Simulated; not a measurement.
# In2Zr6, PBE: a self-consistent calculation at fixed positions

Program: an electronic-structure code (development build), plane waves with its own PAW datasets. The cell is a known structure type with other elements put in, at an estimated volume. It was generated, and needn't be a real material.

## Input

Lengths are in Å, energies in eV and positions fractional. Keys for the starting density, mixing and convergence are left out.

```yaml
crystal:
  lattice:
    - [5.550799, 0.0, 0.0]
    - [0.0, 5.550799, 0.0]
    - [0.0, 0.0, 5.550799]
  atoms:
    - { symbol: In, position: [0.0, 0.0, 0.0] }
    - { symbol: In, position: [0.5, 0.5, 0.5] }
    - { symbol: Zr, position: [0.25, 0.0, 0.5] }
    - { symbol: Zr, position: [0.5, 0.75, 0.0] }
    - { symbol: Zr, position: [0.75, 0.0, 0.5] }
    - { symbol: Zr, position: [0.5, 0.25, 0.0] }
    - { symbol: Zr, position: [0.0, 0.5, 0.75] }
    - { symbol: Zr, position: [0.0, 0.5, 0.25] }
kpoints:
  mp_grid: { grid: [3, 3, 3], shift: [0.0, 0.0, 0.0] }
magnetization:
  spin_polarized: false
scf:
  occupations: { method: gaussian, width: 0.2331 }
  lower_state_search: "off"
hamiltonian:
  pseudopotentials: { kind: paw }
  xc: pbe
basis:
  ecutwfc: 420
```

## Result

- Free energy: -36300.2808 eV per cell, -4537.5351 eV per atom (its zero depends on the PAW datasets)
- Energy extrapolated to zero smearing: -36300.1330 eV per cell
- Valence electrons: 98
- k-points at the start of the run: 4
- Spin: not polarised

Electrons near each atom are the smooth valence density's integral over a sphere (radii in Å: In 1.40, Zr 1.40). The spheres may overlap, only waves up to 11 Å⁻¹ are summed, and the values aren't ionic charges.

| Atom | Electrons |
|---|---|
| In 1 | 11.75 |
| In 2 | 11.75 |
| Zr 3 | 10.16 |
| Zr 4 | 10.16 |
| Zr 5 | 10.16 |
| Zr 6 | 10.16 |
| Zr 7 | 10.16 |
| Zr 8 | 10.16 |

Long-wave Fourier components of the smooth valence density, as the integral over the cell of the density times exp(-iG·r), in electrons:

| h k l | d, Å | Re | Im |
|---|---|---|---|
| 0 1 1 | 3.925 | 3.03 | 0.00 |
| 0 1 -1 | 3.925 | 3.03 | 0.00 |
| 1 0 1 | 3.925 | 3.03 | 0.00 |
| 1 0 -1 | 3.925 | 3.03 | 0.00 |
| 1 1 0 | 3.925 | 3.03 | 0.00 |
| 1 -1 0 | 3.925 | 3.03 | 0.00 |
| 0 0 2 | 2.775 | 25.1 | 0.00 |
| 0 2 0 | 2.775 | 25.1 | 0.00 |
| 2 0 0 | 2.775 | 25.1 | 0.00 |
| 0 1 2 | 2.482 | 18.2 | 0.00 |
| 0 1 -2 | 2.482 | 18.2 | 0.00 |
| 0 2 1 | 2.482 | -18.2 | 0.00 |
| 0 2 -1 | 2.482 | -18.2 | 0.00 |
| 1 0 2 | 2.482 | -18.2 | 0.00 |

This state isn't known to be the ground state.
